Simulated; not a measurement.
# CePdAu, PBEsol: a self-consistent calculation at fixed positions

Program: an electronic-structure code (development build), plane waves with its own PAW datasets. The system is an isolated atom, molecule or cluster in a periodic box.

## Input

Lengths are in Å, energies in eV and positions fractional. Keys for the starting density, mixing and convergence are left out.

```yaml
crystal:
  lattice:
    - [14.325548, 0.0, 0.0]
    - [0.0, 14.325548, 0.0]
    - [0.0, 0.0, 14.325548]
  atoms:
    - { symbol: Ce, position: [0.5, 0.5, 0.5], spin: 1 }
    - { symbol: Pd, position: [0.348667458, 0.651332542, 0.581649869], spin: 1 }
    - { symbol: Au, position: [0.348667458, 0.651332542, 0.416840637] }
kpoints:
  mp_grid: { grid: [1, 1, 1], shift: [0.0, 0.0, 0.0] }
magnetization:
  spin_polarized: true
scf:
  occupations: { method: fermi_dirac, width: 0.0669 }
hamiltonian:
  pseudopotentials: { kind: paw }
  xc: pbesol
basis:
  ecutwfc: 420
```

## Result

- Free energy: -26390.7585 eV per cell, -8796.9195 eV per atom (its zero depends on the PAW datasets)
- Energy extrapolated to zero smearing: -26390.6635 eV per cell
- Valence electrons: 49
- k-points at the start of the run: 1
- Spin: collinear
- Total spin moment of the cell: about 3.0 μB

Electrons near each atom are the smooth valence density's integral over a sphere (radii in Å: Ce 1.40, Pd 1.40, Au 1.40). The spheres may overlap, only waves up to 11 Å⁻¹ are summed, and the values aren't ionic charges. The spin moments are the program's own, from other spheres that don't overlap.

| Atom | Electrons | Spin moment, μB |
|---|---|---|
| Ce 1 | 9.27 | 1.75 |
| Pd 2 | 17.19 | 0.02 |
| Au 3 | 17.83 | 0.02 |

Long-wave Fourier components of the smooth valence density, as its integral over the cell times exp(-iG·r), in electrons:

| h k l | d, Å | Re | Im |
|---|---|---|---|
| 0 0 1 | 14.325 | -42.8 | -0.64 |
| 0 1 0 | 14.325 | -32.3 | 29.7 |
| 1 0 0 | 14.325 | -32.3 | -29.7 |
| 0 1 1 | 10.130 | 29.1 | -24.9 |
| 0 1 -1 | 10.130 | 28.1 | -25.6 |
| 1 0 1 | 10.130 | 28.1 | 25.6 |
| 1 0 -1 | 10.130 | 29.1 | 24.9 |
| 1 1 0 | 10.130 | 46.2 | 0.00 |
| 1 -1 0 | 10.130 | -0.97 | 33.9 |
| 1 1 1 | 8.271 | -40.4 | -0.58 |
| 1 1 -1 | 8.271 | -40.4 | 0.58 |
| 1 -1 1 | 8.271 | 0.30 | -28.6 |
| 1 -1 -1 | 8.271 | -0.78 | -29.0 |
| 0 0 2 | 7.163 | 27.1 | 0.83 |

This state isn't known to be the ground state.
